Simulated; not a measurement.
# Tm6Hf2Ge8, PBE: a self-consistent calculation at fixed positions

Program: an electronic-structure code (development build), plane waves with its own PAW datasets. The cell is a known structure type with other elements put in, at an estimated volume. It was generated, and needn't be a real material.

## Input

Lengths are in Å, energies in eV and positions fractional. Keys for the starting density, mixing and convergence are left out.

```yaml
crystal:
  lattice:
    - [9.21968, 0.0, 0.0]
    - [-4.60984, 7.984478, 0.0]
    - [0.0, 0.0, 4.259277]
  atoms:
    - { symbol: Tm, position: [0.0734, 0.3285, 0.25] }
    - { symbol: Tm, position: [0.7449, 0.0734, 0.75] }
    - { symbol: Tm, position: [0.6715, 0.7449, 0.25] }
    - { symbol: Tm, position: [0.9266, 0.6715, 0.75] }
    - { symbol: Tm, position: [0.2551, 0.9266, 0.25] }
    - { symbol: Tm, position: [0.3285, 0.2551, 0.75] }
    - { symbol: Hf, position: [0.3333, 0.6667, 0.75] }
    - { symbol: Hf, position: [0.6666, 0.3333, 0.25] }
    - { symbol: Ge, position: [0.0, 0.0, 0.0] }
    - { symbol: Ge, position: [0.0, 0.0, 0.5] }
    - { symbol: Ge, position: [0.395, 0.439, 0.25] }
    - { symbol: Ge, position: [0.956, 0.395, 0.75] }
    - { symbol: Ge, position: [0.561, 0.956, 0.25] }
    - { symbol: Ge, position: [0.605, 0.561, 0.75] }
    - { symbol: Ge, position: [0.044, 0.605, 0.25] }
    - { symbol: Ge, position: [0.439, 0.044, 0.75] }
kpoints:
  mp_grid: { grid: [3, 3, 4], shift: [0.0, 0.0, 0.5] }
magnetization:
  spin_polarized: false
scf:
  occupations: { method: cold, width: 0.0118 }
  lower_state_search: "off"
hamiltonian:
  pseudopotentials: { kind: paw }
  xc: pbe
basis:
  ecutwfc: 420
```

## Result

- Free energy: -143269.4701 eV per cell, -8954.3419 eV per atom (its zero depends on the PAW datasets)
- Energy extrapolated to zero smearing: -143269.4702 eV per cell
- Valence electrons: 302
- k-points at the start of the run: 10
- Spin: not polarised

Electrons near each atom are the smooth valence density's integral over a sphere (radii in Å: Tm 1.40, Hf 1.40, Ge 1.40). The spheres may overlap, only waves up to 11 Å⁻¹ are summed, and the values aren't ionic charges.

| Atom | Electrons |
|---|---|
| Tm 1 | 21.25 |
| Tm 2 | 21.25 |
| Tm 3 | 21.25 |
| Tm 4 | 21.25 |
| Tm 5 | 21.25 |
| Tm 6 | 21.25 |
| Hf 7 | 23.69 |
| Hf 8 | 23.69 |
| Ge 9 | 13.70 |
| Ge 10 | 13.70 |
| Ge 11 | 13.34 |
| Ge 12 | 13.34 |
| Ge 13 | 13.34 |
| Ge 14 | 13.34 |
| Ge 15 | 13.34 |
| Ge 16 | 13.34 |

Long-wave Fourier components of the smooth valence density, as its integral over the cell times exp(-iG·r), in electrons:

| h k l | d, Å | Re | Im |
|---|---|---|---|
| 0 1 0 | 7.984 | -1.03 | 0.00 |
| 1 0 0 | 7.984 | -1.05 | -0.01 |
| 1 -1 0 | 7.984 | -1.05 | -0.01 |
| 1 1 0 | 4.610 | -7.69 | 0.01 |
| 1 -2 0 | 4.610 | -7.69 | 0.01 |
| 2 -1 0 | 4.610 | -7.69 | 0.03 |
| 0 2 0 | 3.992 | 8.19 | 0.00 |
| 2 0 0 | 3.992 | 8.21 | -0.01 |
| 2 -2 0 | 3.992 | 8.21 | -0.01 |
| 0 1 1 | 3.758 | -2.92 | 0.00 |
| 0 1 -1 | 3.758 | 2.92 | 0.00 |
| 1 0 1 | 3.758 | 2.92 | 0.01 |
| 1 0 -1 | 3.758 | -2.92 | -0.01 |
| 1 -1 1 | 3.758 | -2.92 | -0.01 |

This state isn't known to be the ground state.
